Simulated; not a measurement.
# Ge2Zr2Se2, BLYP: a self-consistent calculation at fixed positions

Program: an electronic-structure code (development build), plane waves with its own PAW datasets. The cell is strained, with displaced atoms. It was generated, and needn't be a real material.

## Input

Lengths are in Å, energies in eV and positions fractional. Keys for the starting density, mixing and convergence are left out.

```yaml
crystal:
  lattice:
    - [3.67338, -0.004939, -0.005367]
    - [-0.004939, 3.669419, 0.000453]
    - [-0.011985, 0.001012, 8.190538]
  atoms:
    - { symbol: Ge, position: [0.970903, 0.976504, 0.991737] }
    - { symbol: Ge, position: [0.517996, 0.510615, 0.994457] }
    - { symbol: Zr, position: [0.042657, 0.50115, 0.302342] }
    - { symbol: Zr, position: [0.50897, 0.998875, 0.740125] }
    - { symbol: Se, position: [0.97902, 0.5062, 0.637192] }
    - { symbol: Se, position: [0.441372, 0.969528, 0.405733] }
kpoints:
  mp_grid: { grid: [5, 5, 3], shift: [0.5, 0.5, 0.5] }
magnetization:
  spin_polarized: false
scf:
  occupations: { method: fermi_dirac }
  lower_state_search: "off"
hamiltonian:
  pseudopotentials: { kind: paw }
  xc: blyp
basis:
  ecutwfc: 420
```

## Result

- Free energy: -27967.2625 eV per cell, -4661.2104 eV per atom (its zero depends on the PAW datasets)
- Energy extrapolated to zero smearing: -27967.2287 eV per cell
- Valence electrons: 84
- k-points at the start of the run: 38
- Spin: not polarised

Electrons near each atom are the smooth valence density's integral over a sphere (radii in Å: Ge 1.40, Zr 1.40, Se 1.40). The spheres may overlap, only waves up to 11 Å⁻¹ are summed, and the values aren't ionic charges.

| Atom | Electrons |
|---|---|
| Ge 1 | 13.25 |
| Ge 2 | 13.24 |
| Zr 3 | 10.16 |
| Zr 4 | 10.22 |
| Se 5 | 15.36 |
| Se 6 | 15.44 |

Long-wave Fourier components of the smooth valence density, as its integral over the cell times exp(-iG·r), in electrons:

| h k l | d, Å | Re | Im |
|---|---|---|---|
| 0 0 1 | 8.191 | -0.07 | 4.73 |
| 0 0 2 | 4.095 | 11.1 | 5.03 |
| 1 0 0 | 3.673 | 0.31 | -1.17 |
| 0 1 0 | 3.669 | -0.26 | 5.23 |
| 1 0 -1 | 3.355 | 5.47 | 3.80 |
| 0 1 1 | 3.349 | 0.56 | -2.08 |
| 0 1 -1 | 3.348 | -1.05 | 2.14 |
| 1 0 1 | 3.348 | -6.07 | 8.40 |
| 1 0 -2 | 2.739 | -9.53 | 16.9 |
| 0 1 2 | 2.733 | 2.53 | 18.5 |
| 0 1 -2 | 2.732 | 5.80 | -13.4 |
| 1 0 2 | 2.731 | 1.43 | -13.0 |
| 0 0 3 | 2.730 | 34.2 | -4.54 |
| 1 -1 0 | 2.600 | -11.4 | -1.92 |

This state isn't known to be the ground state.
